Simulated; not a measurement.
# N4Al8C3, r2SCAN: a self-consistent calculation at fixed positions

Program: an electronic-structure code (development build), plane waves with its own PAW datasets. The cell is strained, with displaced atoms. It was generated, and needn't be a real material.

## Input

Lengths are in Å, energies in eV and positions fractional. Keys for the starting density, mixing and convergence are left out.

```yaml
crystal:
  lattice:
    - [3.083709, -0.070759, 0.125214]
    - [-1.603134, 2.811652, -0.224554]
    - [0.756677, -2.919891, 19.004839]
  atoms:
    - { symbol: "N", position: [0.102623, 0.205668, 0.298385] }
    - { symbol: "N", position: [0.906895, 0.802581, 0.70249] }
    - { symbol: Al, position: [0.144368, 0.289489, 0.452099] }
    - { symbol: Al, position: [0.848291, 0.697451, 0.549854] }
    - { symbol: "N", position: [0.72519, 0.445759, 0.165823] }
    - { symbol: "N", position: [0.277768, 0.551099, 0.837462] }
    - { symbol: Al, position: [0.790181, 0.558462, 0.327321] }
    - { symbol: Al, position: [0.221481, 0.437905, 0.671027] }
    - { symbol: C, position: [0.80132, 0.616436, 0.435687] }
    - { symbol: C, position: [0.196242, 0.387473, 0.563746] }
    - { symbol: Al, position: [0.677813, 0.371152, 0.05509] }
    - { symbol: Al, position: [0.319373, 0.6419, 0.944078] }
    - { symbol: Al, position: [0.059049, 0.123178, 0.188765] }
    - { symbol: Al, position: [0.95008, 0.875656, 0.81013] }
    - { symbol: C, position: [0.999852, 0.995052, 0.999531] }
kpoints:
  mp_grid: { grid: [7, 7, 1], shift: [0.5, 0.0, 0.5] }
magnetization:
  spin_polarized: false
scf:
  occupations: { method: methfessel_paxton, width: 0.085 }
  lower_state_search: "off"
hamiltonian:
  pseudopotentials: { kind: paw }
  xc: r2scan
basis:
  ecutwfc: 500
```

## Result

- Free energy: -6627.0358 eV per cell, -441.8024 eV per atom (its zero depends on the PAW datasets)
- Energy extrapolated to zero smearing: -6627.0356 eV per cell
- Valence electrons: 56
- k-points at the start of the run: 25
- Spin: not polarised

Electrons near each atom are the smooth valence density's integral over a sphere (radii in Å: N 1.02, Al 1.40, C 1.06). The spheres may overlap, only waves up to 11 Å⁻¹ are summed, and the values aren't ionic charges.

| Atom | Electrons |
|---|---|
| N 1 | 5.13 |
| N 2 | 5.12 |
| Al 3 | 3.73 |
| Al 4 | 3.75 |
| N 5 | 5.14 |
| N 6 | 5.14 |
| Al 7 | 3.26 |
| Al 8 | 3.20 |
| C 9 | 4.29 |
| C 10 | 4.34 |
| Al 11 | 2.64 |
| Al 12 | 2.75 |
| Al 13 | 3.31 |
| Al 14 | 3.22 |
| C 15 | 4.06 |

Long-wave Fourier components of the smooth valence density, as its integral over the cell times exp(-iG·r), in electrons:

| h k l | d, Å | Re | Im |
|---|---|---|---|
| 0 0 1 | 18.762 | -1.93 | -0.01 |
| 0 0 2 | 9.381 | -1.79 | 0.10 |
| 0 0 3 | 6.254 | -0.98 | 0.35 |
| 0 0 4 | 4.691 | 2.04 | 0.14 |
| 0 0 5 | 3.752 | 1.30 | 0.01 |
| 0 0 6 | 3.127 | 8.53 | -0.44 |
| 0 1 -1 | 2.773 | 9.48 | -0.06 |
| 0 1 -2 | 2.769 | 1.63 | 0.29 |
| 1 -1 1 | 2.751 | -5.85 | 0.01 |
| 1 -1 2 | 2.732 | -5.50 | 0.27 |
| 0 1 0 | 2.719 | -6.27 | 0.00 |
| 1 -1 0 | 2.712 | 8.97 | -0.05 |
| 0 1 -3 | 2.706 | 4.22 | 0.44 |
| 0 0 7 | 2.680 | 15.8 | -0.32 |

This state isn't known to be the ground state.
